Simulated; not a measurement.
# Tb2In2Ag4, PBE +U: a self-consistent calculation at fixed positions

Program: an electronic-structure code (development build), plane waves with its own PAW datasets. The cell matches entry 1509653 of the Crystallography Open Database, at 1.037 times its volume per atom.

## Input

Lengths are in Å, energies in eV and positions fractional. Keys for the starting density, mixing and convergence are left out.

```yaml
crystal:
  lattice:
    - [0.0, 6.98041828, 6.98041828]
    - [3.49020914, 0.0, 3.49020914]
    - [3.49020914, 3.49020914, 0.0]
  atoms:
    - { symbol: Tb, position: [0.25, 0.5, 0.5], spin: 6.0 }
    - { symbol: Tb, position: [0.75, 0.5, 0.5], spin: -6.0 }
    - { symbol: In, position: [0.0, 0.0, 0.0], spin: 0.0 }
    - { symbol: In, position: [0.5, 0.0, 0.0], spin: 0.0 }
    - { symbol: Ag, position: [0.125, 0.25, 0.25], spin: 0.0 }
    - { symbol: Ag, position: [0.625, 0.25, 0.25], spin: 0.0 }
    - { symbol: Ag, position: [0.375, 0.75, 0.75], spin: 0.0 }
    - { symbol: Ag, position: [0.875, 0.75, 0.75], spin: 0.0 }
kpoints:
  mp_grid: { grid: [3, 5, 5], shift: [0.0, 0.0, 0.0] }
magnetization:
  spin_polarized: true
scf:
  occupations: { method: fermi_dirac }
hamiltonian:
  pseudopotentials: { kind: paw }
  xc: pbe
  hubbard:
    projectors: all-electron-ortho-atomic
    sites: [{ species: Tb, l: f, u: 6.03, j: 0.95 }]
basis:
  ecutwfc: 420
```

## Result

- Free energy: -61447.5884 eV per cell, -7680.9486 eV per atom (its zero depends on the PAW datasets)
- Energy extrapolated to zero smearing: -61447.5439 eV per cell
- Valence electrons: 140
- k-points at the start of the run: 24
- Spin: collinear
- Total spin moment of the cell: about 0.0 μB

Electrons near each atom are the smooth valence density's integral over a sphere (radii in Å: Tb 1.40, In 1.40, Ag 1.40). The spheres may overlap, only waves up to 11 Å⁻¹ are summed, and the values aren't ionic charges. The spin moments are the program's own, from other spheres that don't overlap.

| Atom | Electrons | Spin moment, μB |
|---|---|---|
| Tb 1 | 16.71 | 6.10 |
| Tb 2 | 16.71 | -6.10 |
| In 3 | 11.47 | 0.00 |
| In 4 | 11.47 | 0.00 |
| Ag 5 | 18.12 | 0.00 |
| Ag 6 | 18.12 | 0.00 |
| Ag 7 | 18.12 | 0.00 |
| Ag 8 | 18.12 | 0.00 |

Long-wave Fourier components of the smooth valence density, as its integral over the cell times exp(-iG·r), in electrons:

| h k l | d, Å | Re | Im |
|---|---|---|---|
| 2 1 1 | 4.030 | -8.97 | 0.00 |
| 0 0 1 | 4.030 | -8.96 | 0.00 |
| 0 1 0 | 4.030 | -8.96 | 0.00 |
| 2 0 0 | 4.030 | -8.96 | 0.00 |
| 0 1 1 | 3.490 | -13.2 | 0.00 |
| 2 0 1 | 3.490 | -13.2 | 0.00 |
| 2 1 0 | 3.490 | -13.2 | 0.00 |
| 0 1 -1 | 2.468 | 74.2 | 0.00 |
| 2 0 -1 | 2.468 | 74.2 | 0.00 |
| 2 1 2 | 2.468 | 74.2 | 0.00 |
| 2 2 1 | 2.468 | 74.2 | 0.00 |
| 2 -1 0 | 2.468 | 74.2 | 0.00 |
| 4 1 1 | 2.468 | 74.2 | 0.00 |
| 2 2 2 | 2.105 | -6.07 | 0.00 |

This state isn't known to be the ground state. An open f shell has many self-consistent states, and a run often ends in a higher one.
